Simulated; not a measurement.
# Y2F12Pt2Zn, PBEsol: a self-consistent calculation at fixed positions

Program: an electronic-structure code (development build), plane waves with its own PAW datasets. The cell is a crystal's, with a point defect. It was generated, and needn't be a real material.

## Input

Lengths are in Å, energies in eV and positions fractional. Keys for the starting density, mixing and convergence are left out.

```yaml
crystal:
  lattice:
    - [5.256764, 3.011581, -4.863909]
    - [-2.712022, 4.626954, -0.022025]
    - [2.679975, 1.500293, 4.916257]
  atoms:
    - { symbol: "Y", position: [0.005098, 0.486007, 0.501806] }
    - { symbol: "Y", position: [0.494401, 0.013055, 0.984088] }
    - { symbol: F, position: [0.249723, 0.858076, 0.007571] }
    - { symbol: F, position: [0.742563, 0.363539, 0.497824] }
    - { symbol: F, position: [0.072166, 0.295028, 0.811445] }
    - { symbol: F, position: [0.564491, 0.801435, 0.310141] }
    - { symbol: F, position: [0.437529, 0.324566, 0.186199] }
    - { symbol: F, position: [0.935361, 0.811633, 0.677011] }
    - { symbol: F, position: [0.259086, 0.622766, 0.494228] }
    - { symbol: F, position: [0.759034, 0.117344, 0.012528] }
    - { symbol: F, position: [0.444923, 0.175702, 0.696076] }
    - { symbol: F, position: [0.932546, 0.69348, 0.185283] }
    - { symbol: F, position: [0.061012, 0.175008, 0.325799] }
    - { symbol: F, position: [0.558063, 0.67574, 0.818904] }
    - { symbol: Pt, position: [0.997895, 0.998118, 0.004988] }
    - { symbol: Pt, position: [0.500974, 0.503025, 0.495754] }
    - { symbol: Zn, position: [0.676204, 0.038895, 0.541168] }
kpoints:
  mp_grid: { grid: [3, 4, 3], shift: [0.5, 0.0, 0.5] }
magnetization:
  spin_polarized: false
scf:
  occupations: { method: gaussian, width: 0.0164 }
  lower_state_search: "off"
hamiltonian:
  pseudopotentials: { kind: paw }
  xc: pbesol
basis:
  ecutwfc: 420
```

## Result

- Free energy: -45246.9084 eV per cell, -2661.5828 eV per atom (its zero depends on the PAW datasets)
- Energy extrapolated to zero smearing: -45246.9072 eV per cell
- Valence electrons: 154
- k-points at the start of the run: 19
- Spin: not polarised

Electrons near each atom are the smooth valence density's integral over a sphere (radii in Å: Y 1.40, F 0.96, Pt 1.40, Zn 1.40). The spheres may overlap, only waves up to 11 Å⁻¹ are summed, and the values aren't ionic charges.

| Atom | Electrons |
|---|---|
| Y 1 | 9.34 |
| Y 2 | 9.55 |
| F 3 | 6.71 |
| F 4 | 6.80 |
| F 5 | 6.72 |
| F 6 | 6.76 |
| F 7 | 6.73 |
| F 8 | 6.71 |
| F 9 | 6.74 |
| F 10 | 6.75 |
| F 11 | 6.80 |
| F 12 | 6.71 |
| F 13 | 6.75 |
| F 14 | 6.71 |
| Pt 15 | 17.05 |
| Pt 16 | 17.24 |
| Zn 17 | 11.49 |

Long-wave Fourier components of the smooth valence density, as its integral over the cell times exp(-iG·r), in electrons:

| h k l | d, Å | Re | Im |
|---|---|---|---|
| 1 0 0 | 7.715 | -5.64 | 9.63 |
| 0 0 1 | 5.756 | -10.3 | 1.67 |
| 0 1 0 | 5.363 | 10.5 | -2.59 |
| 1 0 -1 | 4.898 | 18.9 | -6.68 |
| 1 -1 0 | 4.418 | 9.26 | 8.80 |
| 1 1 0 | 4.389 | 13.9 | 9.79 |
| 1 0 1 | 4.373 | 15.3 | -10.7 |
| 0 1 -1 | 3.953 | 37.7 | -0.30 |
| 0 1 1 | 3.895 | 41.3 | 6.40 |
| 2 0 0 | 3.857 | 43.3 | -6.82 |
| 1 1 -1 | 3.631 | 3.51 | -3.69 |
| 1 -1 -1 | 3.602 | 6.95 | -4.85 |
| 1 -1 1 | 3.414 | 4.37 | -10.8 |
| 2 0 -1 | 3.395 | 2.00 | 9.00 |

This state isn't known to be the ground state.
